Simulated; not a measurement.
# WFeBaYO6, PBE: a self-consistent calculation at fixed positions

Program: an electronic-structure code (development build), plane waves with its own PAW datasets. The cell is a crystal's, with a point defect. It was generated, and needn't be a real material.

## Input

Lengths are in Å, energies in eV and positions fractional. Keys for the starting density, mixing and convergence are left out.

```yaml
crystal:
  lattice:
    - [-2.917981, 2.822134, 4.078262]
    - [2.913369, -2.813149, 4.068631]
    - [2.868456, 2.763624, -4.071898]
  atoms:
    - { symbol: W, position: [0.991969, 0.00255, 0.996193] }
    - { symbol: Fe, position: [0.49323, 0.49798, 0.992669] }
    - { symbol: Ba, position: [0.754263, 0.251685, 0.499989] }
    - { symbol: "Y", position: [0.245826, 0.743242, 0.49781] }
    - { symbol: O, position: [0.238346, 0.233348, 0.478719] }
    - { symbol: O, position: [0.231721, 0.75429, 0.994221] }
    - { symbol: O, position: [0.759759, 0.761332, 0.524638] }
    - { symbol: O, position: [0.769075, 0.232527, 0.007551] }
    - { symbol: O, position: [0.246029, 0.234521, 0.005111] }
    - { symbol: O, position: [0.754495, 0.75688, 0.99116] }
kpoints:
  mp_grid: { grid: [4, 4, 5], shift: [0.0, 0.0, 0.5] }
magnetization:
  spin_polarized: false
scf:
  occupations: { method: fermi_dirac }
  lower_state_search: "off"
hamiltonian:
  pseudopotentials: { kind: paw }
  xc: pbe
basis:
  ecutwfc: 420
```

## Result

- Free energy: -28074.0661 eV per cell, -2807.4066 eV per atom (its zero depends on the PAW datasets)
- Energy extrapolated to zero smearing: -28073.9581 eV per cell
- Valence electrons: 87
- k-points at the start of the run: 42
- Spin: not polarised

Electrons near each atom are the smooth valence density's integral over a sphere (radii in Å: W 1.40, Fe 1.40, Ba 1.40, Y 1.40, O 0.95). The spheres may overlap, only waves up to 11 Å⁻¹ are summed, and the values aren't ionic charges.

| Atom | Electrons |
|---|---|
| W 1 | 13.71 |
| Fe 2 | 15.68 |
| Ba 3 | 7.43 |
| Y 4 | 8.53 |
| O 5 | 5.73 |
| O 6 | 5.69 |
| O 7 | 5.74 |
| O 8 | 5.77 |
| O 9 | 5.71 |
| O 10 | 5.71 |

Long-wave Fourier components of the smooth valence density, as its integral over the cell times exp(-iG·r), in electrons:

| h k l | d, Å | Re | Im |
|---|---|---|---|
| 1 0 -1 | 4.717 | -1.29 | 1.60 |
| 0 1 0 | 4.712 | -1.38 | 1.05 |
| 1 0 0 | 4.611 | -0.85 | -1.42 |
| 0 1 -1 | 4.602 | -0.19 | -1.12 |
| 1 1 -1 | 4.073 | 20.7 | 0.71 |
| 1 -1 0 | 4.052 | 20.8 | 1.25 |
| 0 0 1 | 3.982 | 20.7 | 0.90 |
| 1 -1 -1 | 2.891 | 17.6 | -0.11 |
| 2 0 -1 | 2.876 | 17.5 | 1.31 |
| 0 2 -1 | 2.869 | 17.5 | -1.07 |
| 1 1 0 | 2.849 | 17.2 | 0.98 |
| 1 1 -2 | 2.846 | 17.3 | -0.38 |
| 1 -1 1 | 2.793 | 16.9 | 1.83 |
| 2 -1 -1 | 2.466 | -5.46 | -1.54 |

This state isn't known to be the ground state.
